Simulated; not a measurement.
# Cr2N2, PBEsol +U: a self-consistent calculation at fixed positions

Program: an electronic-structure code (development build), plane waves with its own PAW datasets. The cell is a known structure type with other elements put in, at an estimated volume. It was generated, and needn't be a real material.

## Input

Lengths are in Å, energies in eV and positions fractional. Keys for the starting density, mixing and convergence are left out.

```yaml
crystal:
  lattice:
    - [4.27147881, 2.1357394, 2.1357394]
    - [2.1357394, 4.27147881, 2.1357394]
    - [2.1357394, 2.1357394, 4.27147881]
  atoms:
    - { symbol: Cr, position: [0.0, 0.0, 0.0], spin: 3.0 }
    - { symbol: Cr, position: [0.5, 0.5, 0.5], spin: -3.0 }
    - { symbol: "N", position: [0.25, 0.25, 0.25] }
    - { symbol: "N", position: [0.75, 0.75, 0.75] }
kpoints:
  mp_grid: { grid: [7, 7, 7], shift: [0.5, 0.5, 0.5] }
magnetization:
  spin_polarized: true
scf:
  occupations: { method: fermi_dirac, width: 0.0411 }
hamiltonian:
  pseudopotentials: { kind: paw }
  xc: pbesol
  hubbard:
    projectors: all-electron-ortho-atomic
    sites: [{ species: Cr, l: d, u_eff: 5.85 }]
basis:
  ecutwfc: 420
```

## Result

- Free energy: -7450.0217 eV per cell, -1862.5054 eV per atom (its zero depends on the PAW datasets)
- Energy extrapolated to zero smearing: -7450.0217 eV per cell
- Valence electrons: 38
- k-points at the start of the run: 44
- Spin: collinear
- Total spin moment of the cell: about 0.0 μB

Electrons near each atom are the smooth valence density's integral over a sphere (radii in Å: Cr 1.40, N 1.02). The spheres may overlap, only waves up to 11 Å⁻¹ are summed, and the values aren't ionic charges. The spin moments are the program's own, from other spheres that don't overlap.

| Atom | Electrons | Spin moment, μB |
|---|---|---|
| Cr 1 | 13.62 | 2.75 |
| Cr 2 | 13.62 | -2.75 |
| N 3 | 4.95 | 0.00 |
| N 4 | 4.95 | 0.00 |

Long-wave Fourier components of the smooth valence density, as its integral over the cell times exp(-iG·r), in electrons:

| h k l | d, Å | Re | Im |
|---|---|---|---|
| 1 0 1 | 2.466 | 10.4 | 0.00 |
| 1 1 0 | 2.466 | 10.4 | 0.00 |
| 0 1 1 | 2.466 | 10.4 | 0.00 |
| 2 2 2 | 2.466 | 10.5 | 0.00 |
| 2 1 1 | 2.136 | 18.8 | 0.00 |
| 1 2 1 | 2.136 | 18.8 | 0.00 |
| 1 1 2 | 2.136 | 18.8 | 0.00 |
| 0 1 -1 | 1.510 | 11.1 | 0.00 |
| 1 0 -1 | 1.510 | 11.1 | 0.00 |
| 1 -1 0 | 1.510 | 11.1 | 0.00 |
| 3 2 3 | 1.510 | 11.2 | 0.00 |
| 3 3 2 | 1.510 | 11.2 | 0.00 |
| 2 3 3 | 1.510 | 11.2 | 0.00 |
| 2 0 0 | 1.288 | 5.50 | 0.00 |

This state isn't known to be the ground state.
